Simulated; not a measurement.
# Fe2Zr4, revPBE: a self-consistent calculation at fixed positions

Program: an electronic-structure code (development build), plane waves with its own PAW datasets. The cell is disordered. It was generated, and needn't be a real material.

## Input

Lengths are in Å, energies in eV and positions fractional. Keys for the starting density, mixing and convergence are left out.

```yaml
crystal:
  lattice:
    - [4.431902, -0.391284, -0.651572]
    - [0.582096, 5.544249, 1.086098]
    - [1.687465, 0.373334, 4.885467]
  atoms:
    - { symbol: Fe, position: [0.02388, 0.740135, 0.973532] }
    - { symbol: Fe, position: [0.987613, 0.242122, 0.078069] }
    - { symbol: Zr, position: [0.469941, 0.980762, 0.098228] }
    - { symbol: Zr, position: [0.495797, 0.485834, 0.084978] }
    - { symbol: Zr, position: [0.13414, 0.168341, 0.584679] }
    - { symbol: Zr, position: [0.801182, 0.744716, 0.525888] }
kpoints:
  mp_grid: { grid: [4, 4, 4], shift: [0.0, 0.5, 0.0] }
magnetization:
  spin_polarized: false
scf:
  occupations: { method: fermi_dirac }
  lower_state_search: "off"
hamiltonian:
  pseudopotentials: { kind: paw }
  xc: revpbe
basis:
  ecutwfc: 420
```

## Result

- Free energy: -25720.1697 eV per cell, -4286.6949 eV per atom (its zero depends on the PAW datasets)
- Energy extrapolated to zero smearing: -25720.0361 eV per cell
- Valence electrons: 80
- k-points at the start of the run: 32
- Spin: not polarised

Electrons near each atom are the smooth valence density's integral over a sphere (radii in Å: Fe 1.40, Zr 1.40). The spheres may overlap, only waves up to 11 Å⁻¹ are summed, and the values aren't ionic charges.

| Atom | Electrons |
|---|---|
| Fe 1 | 15.83 |
| Fe 2 | 15.83 |
| Zr 3 | 10.24 |
| Zr 4 | 10.34 |
| Zr 5 | 10.06 |
| Zr 6 | 9.99 |

Long-wave Fourier components of the smooth valence density, as its integral over the cell times exp(-iG·r), in electrons:

| h k l | d, Å | Re | Im |
|---|---|---|---|
| 0 1 0 | 5.434 | 4.13 | 1.51 |
| 0 0 1 | 4.879 | 24.7 | -8.05 |
| 1 0 0 | 4.415 | 18.6 | -1.13 |
| 0 1 1 | 4.306 | -9.99 | 0.62 |
| 1 0 1 | 3.634 | 6.61 | 2.38 |
| 1 -1 0 | 3.543 | 10.5 | -1.59 |
| 1 1 0 | 3.321 | -5.48 | -5.51 |
| 1 1 1 | 3.276 | 5.19 | 1.46 |
| 0 1 -1 | 3.198 | 2.66 | -0.84 |
| 1 0 -1 | 3.003 | 4.91 | -8.82 |
| 1 -1 -1 | 2.920 | -18.8 | -4.48 |
| 1 -1 1 | 2.817 | -5.55 | 2.98 |
| 0 2 1 | 2.736 | -0.82 | -0.74 |
| 0 2 0 | 2.717 | -19.2 | -5.02 |

This state isn't known to be the ground state.
